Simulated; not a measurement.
# Ni4S4Tl2, PBE +U: a self-consistent calculation at fixed positions

Program: an electronic-structure code (development build), plane waves with its own PAW datasets. The cell matches entry 1538745 of the Crystallography Open Database, at 1.025 times its volume per atom.

## Input

Lengths are in Å, energies in eV and positions fractional. Keys for the starting density, mixing and convergence are left out.

```yaml
crystal:
  lattice:
    - [0.0, 0.0, 12.87488469]
    - [-3.82314509, 3.82314509, 0.0]
    - [1.91157254, 1.91157254, -6.43744235]
  atoms:
    - { symbol: Ni, position: [0.0, 0.75, 0.5], spin: 2.0 }
    - { symbol: Ni, position: [0.5, 0.25, 0.5], spin: 2.0 }
    - { symbol: Ni, position: [0.0, 0.25, 0.5], spin: 2.0 }
    - { symbol: Ni, position: [0.5, 0.75, 0.5], spin: 2.0 }
    - { symbol: S, position: [0.36, 0.0, 0.0], spin: 0.0 }
    - { symbol: S, position: [0.86, 0.5, 0.0], spin: 0.0 }
    - { symbol: S, position: [0.14, 0.5, 0.0], spin: 0.0 }
    - { symbol: S, position: [0.64, 0.0, 0.0], spin: 0.0 }
    - { symbol: Tl, position: [0.0, 0.0, 0.0], spin: 0.0 }
    - { symbol: Tl, position: [0.5, 0.5, 0.0], spin: 0.0 }
kpoints:
  mp_grid: { grid: [4, 4, 7], shift: [0.5, 0.5, 0.0] }
magnetization:
  spin_polarized: true
scf:
  occupations: { method: fermi_dirac, width: 0.0716 }
hamiltonian:
  pseudopotentials: { kind: paw }
  xc: pbe
  hubbard:
    projectors: all-electron-ortho-atomic
    sites: [{ species: Ni, l: d, u_eff: 6.23 }]
basis:
  ecutwfc: 420
```

## Result

- Free energy: -49849.5695 eV per cell, -4984.9569 eV per atom (its zero depends on the PAW datasets)
- Energy extrapolated to zero smearing: -49849.5267 eV per cell
- Valence electrons: 122
- k-points at the start of the run: 56 (the crystal's symmetry wasn't imposed)
- Spin: collinear
- Total spin moment of the cell: about 4.9 μB

Electrons near each atom are the smooth valence density's integral over a sphere (radii in Å: Ni 1.38, S 1.32, Tl 1.40). The spheres may overlap, only waves up to 11 Å⁻¹ are summed, and the values aren't ionic charges. The spin moments are the program's own, from other spheres that don't overlap.

| Atom | Electrons | Spin moment, μB |
|---|---|---|
| Ni 1 | 17.61 | 1.03 |
| Ni 2 | 17.61 | 1.03 |
| Ni 3 | 17.61 | 1.03 |
| Ni 4 | 17.61 | 1.03 |
| S 5 | 5.38 | 0.09 |
| S 6 | 5.38 | 0.09 |
| S 7 | 5.38 | 0.09 |
| S 8 | 5.38 | 0.09 |
| Tl 9 | 11.20 | 0.01 |
| Tl 10 | 11.20 | 0.01 |

Long-wave Fourier components of the smooth valence density, as its integral over the cell times exp(-iG·r), in electrons:

| h k l | d, Å | Re | Im |
|---|---|---|---|
| 2 0 -1 | 6.437 | -48.7 | 0.00 |
| 1 1 -1 | 3.665 | 7.64 | 0.00 |
| 1 -1 -1 | 3.665 | 7.78 | 0.00 |
| 1 1 0 | 3.665 | 7.62 | 0.00 |
| 1 -1 0 | 3.665 | 7.64 | 0.00 |
| 4 0 -2 | 3.219 | 60.1 | 0.00 |
| 3 1 -2 | 2.855 | 21.5 | 0.00 |
| 3 -1 -2 | 2.855 | 21.3 | 0.00 |
| 3 1 -1 | 2.855 | 21.4 | 0.00 |
| 3 -1 -1 | 2.855 | 21.5 | 0.00 |
| 0 2 0 | 2.703 | -30.8 | 0.00 |
| 0 0 1 | 2.703 | -30.7 | 0.00 |
| 2 2 -1 | 2.493 | 58.9 | 0.00 |
| 2 -2 -1 | 2.493 | 59.1 | 0.00 |

This state isn't known to be the ground state.
